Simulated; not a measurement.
# IrBaO3, a composed functional: a self-consistent calculation at fixed positions

Program: an electronic-structure code (development build), plane waves with its own PAW datasets. The cell is strained, with displaced atoms. It was generated, and needn't be a real material.

## Input

Lengths are in Å, energies in eV and positions fractional. Keys for the starting density, mixing and convergence are left out.

```yaml
crystal:
  lattice:
    - [4.104273, 0.022922, -0.017312]
    - [0.022922, 4.159381, -0.006955]
    - [-0.017312, -0.006955, 4.075202]
  atoms:
    - { symbol: Ir, position: [0.002769, 0.046923, 0.013716] }
    - { symbol: Ba, position: [0.510522, 0.505781, 0.518163] }
    - { symbol: O, position: [0.496657, 0.000619, 0.003298] }
    - { symbol: O, position: [0.992041, 0.535746, 0.018589] }
    - { symbol: O, position: [0.99217, 0.995225, 0.497062] }
kpoints:
  mp_grid: { grid: [5, 4, 5], shift: [0.0, 0.5, 0.5] }
magnetization:
  spin_polarized: false
scf:
  occupations: { method: fermi_dirac }
  lower_state_search: "off"
hamiltonian:
  pseudopotentials: { kind: paw }
  xc:
    exchange: { pbe: { weight: 1.0, kappa: 0.929, mu: 0.1784 } }
    correlation: pbe
basis:
  ecutwfc: 420
```

## Result

- Free energy: -19477.8187 eV per cell, -3895.5637 eV per atom (its zero depends on the PAW datasets)
- Energy extrapolated to zero smearing: -19477.7499 eV per cell
- Valence electrons: 45
- k-points at the start of the run: 50
- Spin: not polarised

Electrons near each atom are the smooth valence density's integral over a sphere (radii in Å: Ir 1.40, Ba 1.40, O 0.95). The spheres may overlap, only waves up to 11 Å⁻¹ are summed, and the values aren't ionic charges.

| Atom | Electrons |
|---|---|
| Ir 1 | 16.11 |
| Ba 2 | 7.39 |
| O 3 | 5.64 |
| O 4 | 5.64 |
| O 5 | 5.65 |

Long-wave Fourier components of the smooth valence density, as the integral over the cell of the density times exp(-iG·r), in electrons:

| h k l | d, Å | Re | Im |
|---|---|---|---|
| 0 1 0 | 4.159 | 11.7 | -2.11 |
| 1 0 0 | 4.104 | 12.1 | 0.56 |
| 0 0 1 | 4.075 | 12.0 | -1.25 |
| 1 1 0 | 2.938 | 7.98 | -2.26 |
| 0 1 -1 | 2.916 | 8.14 | -1.25 |
| 0 1 1 | 2.906 | 7.82 | -2.87 |
| 1 -1 0 | 2.905 | 8.07 | 1.30 |
| 1 0 -1 | 2.904 | 8.21 | 1.21 |
| 1 0 1 | 2.880 | 8.07 | -2.13 |
| 1 1 -1 | 2.393 | -5.72 | -1.93 |
| 1 1 1 | 2.374 | -5.87 | -1.84 |
| 1 -1 -1 | 2.370 | -5.68 | 0.97 |
| 1 -1 1 | 2.361 | -5.51 | 0.99 |
| 0 2 0 | 2.080 | 15.3 | -4.70 |

This state isn't known to be the ground state.
